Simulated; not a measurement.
# CsCdN3O6, PBE: a self-consistent calculation at fixed positions

Program: an electronic-structure code (development build), plane waves with its own PAW datasets. The cell is strained, with displaced atoms. It was generated, and needn't be a real material.

## Input

Lengths are in Å, energies in eV and positions fractional. Keys for the starting density, mixing and convergence are left out.

```yaml
crystal:
  lattice:
    - [5.568842, 0.017901, 0.036059]
    - [0.017901, 5.534821, -0.051392]
    - [0.036059, -0.051392, 5.404181]
  atoms:
    - { symbol: Cs, position: [0.002613, 0.005254, 0.004406] }
    - { symbol: Cd, position: [0.492028, 0.497649, 0.498375] }
    - { symbol: "N", position: [0.005788, 0.498276, 0.510744] }
    - { symbol: "N", position: [0.491362, 0.996712, 0.502338] }
    - { symbol: "N", position: [0.498523, 0.496708, 0.989163] }
    - { symbol: O, position: [0.003153, 0.23829, 0.492961] }
    - { symbol: O, position: [0.996145, 0.754532, 0.5081] }
    - { symbol: O, position: [0.50132, 0.005926, 0.230049] }
    - { symbol: O, position: [0.504818, 0.006473, 0.757874] }
    - { symbol: O, position: [0.235528, 0.503572, 0.999534] }
    - { symbol: O, position: [0.75498, 0.497078, 0.001989] }
kpoints:
  mp_grid: { grid: [3, 3, 4], shift: [0.0, 0.5, 0.0] }
magnetization:
  spin_polarized: false
scf:
  occupations: { method: fermi_dirac }
  lower_state_search: "off"
hamiltonian:
  pseudopotentials: { kind: paw }
  xc: pbe
basis:
  ecutwfc: 420
```

## Result

- Free energy: -18458.5871 eV per cell, -1678.0534 eV per atom (its zero depends on the PAW datasets)
- Energy extrapolated to zero smearing: -18458.3426 eV per cell
- Valence electrons: 80
- k-points at the start of the run: 19
- Spin: not polarised

Electrons near each atom are the smooth valence density's integral over a sphere (radii in Å: Cs 1.40, Cd 1.40, N 1.02, O 0.95). The spheres may overlap, only waves up to 11 Å⁻¹ are summed, and the values aren't ionic charges.

| Atom | Electrons |
|---|---|
| Cs 1 | 6.72 |
| Cd 2 | 18.47 |
| N 3 | 4.96 |
| N 4 | 4.99 |
| N 5 | 4.91 |
| O 6 | 5.51 |
| O 7 | 5.53 |
| O 8 | 5.47 |
| O 9 | 5.58 |
| O 10 | 5.48 |
| O 11 | 5.52 |

Long-wave Fourier components of the smooth valence density, as its integral over the cell times exp(-iG·r), in electrons:

| h k l | d, Å | Re | Im |
|---|---|---|---|
| 1 0 0 | 5.568 | -14.7 | -1.19 |
| 0 1 0 | 5.534 | -14.8 | -0.89 |
| 0 0 1 | 5.403 | -14.3 | 0.32 |
| 1 1 0 | 3.938 | 6.41 | 1.28 |
| 1 -1 0 | 3.912 | 6.40 | 0.43 |
| 1 0 1 | 3.904 | 6.18 | 1.03 |
| 0 1 -1 | 3.903 | 7.25 | 0.34 |
| 1 0 -1 | 3.852 | 6.16 | 1.09 |
| 0 1 1 | 3.830 | 6.24 | -0.54 |
| 1 -1 1 | 3.203 | -2.73 | -0.88 |
| 1 1 -1 | 3.189 | -1.63 | -0.44 |
| 1 1 1 | 3.176 | -2.90 | -0.98 |
| 1 -1 -1 | 3.135 | -3.36 | -0.32 |
| 2 0 0 | 2.784 | 31.9 | 0.61 |

This state isn't known to be the ground state.
